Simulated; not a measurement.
# Bi2K6, a composed functional: a self-consistent calculation at fixed positions

Program: an electronic-structure code (development build), plane waves with its own PAW datasets. The cell is strained, with displaced atoms. It was generated, and needn't be a real material.

## Input

Lengths are in Å, energies in eV and positions fractional. Keys for the starting density, mixing and convergence are left out.

```yaml
crystal:
  lattice:
    - [2.990718, 5.370621, 0.069489]
    - [-3.072448, 5.417808, -0.122261]
    - [0.339333, -0.053918, 11.103832]
  atoms:
    - { symbol: Bi, position: [0.290653, 0.333182, 0.244501] }
    - { symbol: Bi, position: [0.704248, 0.675716, 0.749428] }
    - { symbol: K, position: [0.986139, 0.001235, 0.225031] }
    - { symbol: K, position: [0.978972, 0.032049, 0.758981] }
    - { symbol: K, position: [0.337366, 0.341825, 0.585411] }
    - { symbol: K, position: [0.708036, 0.634891, 0.094765] }
    - { symbol: K, position: [0.26208, 0.32666, 0.921457] }
    - { symbol: K, position: [0.641111, 0.683351, 0.41429] }
kpoints:
  mp_grid: { grid: [2, 2, 1], shift: [0, 0, 0] }
magnetization:
  spin_polarized: false
scf:
  occupations: { method: cold, width: 0.1672 }
hamiltonian:
  pseudopotentials: { kind: paw }
  xc: { exchange: pbesol, correlation: pbesol, exx: { coeff: 0.112 } }
basis:
  ecutwfc: 420
```

## Result

The hybrid ran on the mesh above. Its free energy and density were then corrected to a 4×4×2 mesh, by adding the change that a PBEsol run showed between the two meshes.

- Free energy: -33641.8359 eV per cell, -4205.2295 eV per atom (its zero depends on the PAW datasets)
- Valence electrons: 84
- k-points at the start of the run: 4
- Spin: not polarised

Electrons near each atom are the smooth valence density's integral over a sphere (radii in Å: Bi 1.40, K 1.40). The spheres may overlap, only waves up to 11 Å⁻¹ are summed, and the values aren't ionic charges.

| Atom | Electrons |
|---|---|
| Bi 1 | 12.90 |
| Bi 2 | 12.89 |
| K 3 | 7.84 |
| K 4 | 7.85 |
| K 5 | 7.82 |
| K 6 | 7.83 |
| K 7 | 7.83 |
| K 8 | 7.82 |

Long-wave Fourier components of the smooth valence density, as the integral over the cell of the density times exp(-iG·r), in electrons:

| h k l | d, Å | Re | Im |
|---|---|---|---|
| 0 0 1 | 11.087 | 2.17 | -0.63 |
| 0 0 2 | 5.544 | -25.7 | -3.04 |
| 1 1 0 | 5.394 | -20.0 | -1.81 |
| 0 1 0 | 5.313 | -12.4 | -1.57 |
| 1 0 0 | 5.246 | -3.15 | 0.65 |
| 0 1 -1 | 4.905 | 7.86 | -3.06 |
| 1 1 -1 | 4.867 | -7.96 | -0.55 |
| 1 0 1 | 4.835 | -4.16 | 0.44 |
| 1 1 1 | 4.833 | 4.20 | -1.86 |
| 0 1 1 | 4.685 | -6.90 | -0.91 |
| 1 0 -1 | 4.654 | 16.0 | -1.16 |
| 0 1 -2 | 3.954 | -7.01 | -1.43 |
| 1 0 2 | 3.908 | -9.43 | -3.16 |
| 1 1 -2 | 3.883 | -6.93 | 1.70 |

This state isn't known to be the ground state.
